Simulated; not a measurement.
# Fe2Li4Cl2S2H2, PBE: a self-consistent calculation at fixed positions

Program: an electronic-structure code (development build), plane waves with its own PAW datasets. The cell is a stack of two films. It was generated, and needn't be a real material.

## Input

Lengths are in Å, energies in eV and positions fractional. Keys for the starting density, mixing and convergence are left out.

```yaml
crystal:
  lattice:
    - [3.98343, 0.153853, -0.136532]
    - [0.270765, 6.94851, -0.258616]
    - [-0.270112, -0.290721, 7.816483]
  atoms:
    - { symbol: Fe, position: [0.524577, 0.816908, 0.415171] }
    - { symbol: Fe, position: [0.999123, 0.701225, 0.177016] }
    - { symbol: Li, position: [0.990334, 0.393389, 0.059426] }
    - { symbol: Li, position: [0.490484, 0.877756, 0.072474] }
    - { symbol: Cl, position: [0.994565, 0.000875, 0.308264] }
    - { symbol: Cl, position: [0.510991, 0.516207, 0.296818] }
    - { symbol: Li, position: [0.143572, 0.229133, 0.86893] }
    - { symbol: Li, position: [0.128282, 0.723678, 0.863024] }
    - { symbol: S, position: [0.634777, 0.970611, 0.847475] }
    - { symbol: S, position: [0.117407, 0.478031, 0.640538] }
    - { symbol: H, position: [0.78601, 0.474482, 0.632189] }
    - { symbol: H, position: [0.619876, 0.975484, 0.683861] }
kpoints:
  mp_grid: { grid: [5, 3, 3], shift: [0.5, 0.0, 0.0] }
magnetization:
  spin_polarized: false
scf:
  occupations: { method: fermi_dirac }
  lower_state_search: "off"
hamiltonian:
  pseudopotentials: { kind: paw }
  xc: pbe
basis:
  ecutwfc: 420
```

## Result

- Free energy: -13772.6883 eV per cell, -1147.7240 eV per atom (its zero depends on the PAW datasets)
- Energy extrapolated to zero smearing: -13772.4350 eV per cell
- Valence electrons: 72
- k-points at the start of the run: 23
- Spin: not polarised

Electrons near each atom are the smooth valence density's integral over a sphere (radii in Å: Fe 1.40, Li 1.40, Cl 1.28, S 1.32, H 0.66). The spheres may overlap, only waves up to 11 Å⁻¹ are summed, and the values aren't ionic charges.

| Atom | Electrons |
|---|---|
| Fe 1 | 15.35 |
| Fe 2 | 15.57 |
| Li 3 | 2.64 |
| Li 4 | 3.18 |
| Cl 5 | 6.23 |
| Cl 6 | 6.23 |
| Li 7 | 2.58 |
| Li 8 | 2.85 |
| S 9 | 5.62 |
| S 10 | 5.48 |
| H 11 | 0.78 |
| H 12 | 0.82 |

Long-wave Fourier components of the smooth valence density, as its integral over the cell times exp(-iG·r), in electrons:

| h k l | d, Å | Re | Im |
|---|---|---|---|
| 0 0 1 | 7.788 | -3.31 | -21.3 |
| 0 1 0 | 6.920 | 1.15 | 29.0 |
| 0 1 -1 | 5.364 | -20.9 | -5.08 |
| 0 1 1 | 5.001 | 17.2 | -2.83 |
| 1 0 0 | 3.968 | 3.03 | 0.77 |
| 0 0 2 | 3.894 | -9.09 | 6.46 |
| 1 0 -1 | 3.632 | 12.3 | 1.42 |
| 1 1 0 | 3.557 | -11.4 | 2.11 |
| 0 1 -2 | 3.501 | 5.32 | -16.5 |
| 0 2 0 | 3.460 | -5.94 | 6.30 |
| 1 0 1 | 3.447 | 17.2 | -4.28 |
| 1 1 -1 | 3.357 | -1.16 | 16.5 |
| 1 -1 0 | 3.338 | -6.26 | 7.55 |
| 0 1 2 | 3.296 | 2.50 | 11.3 |

This state isn't known to be the ground state.
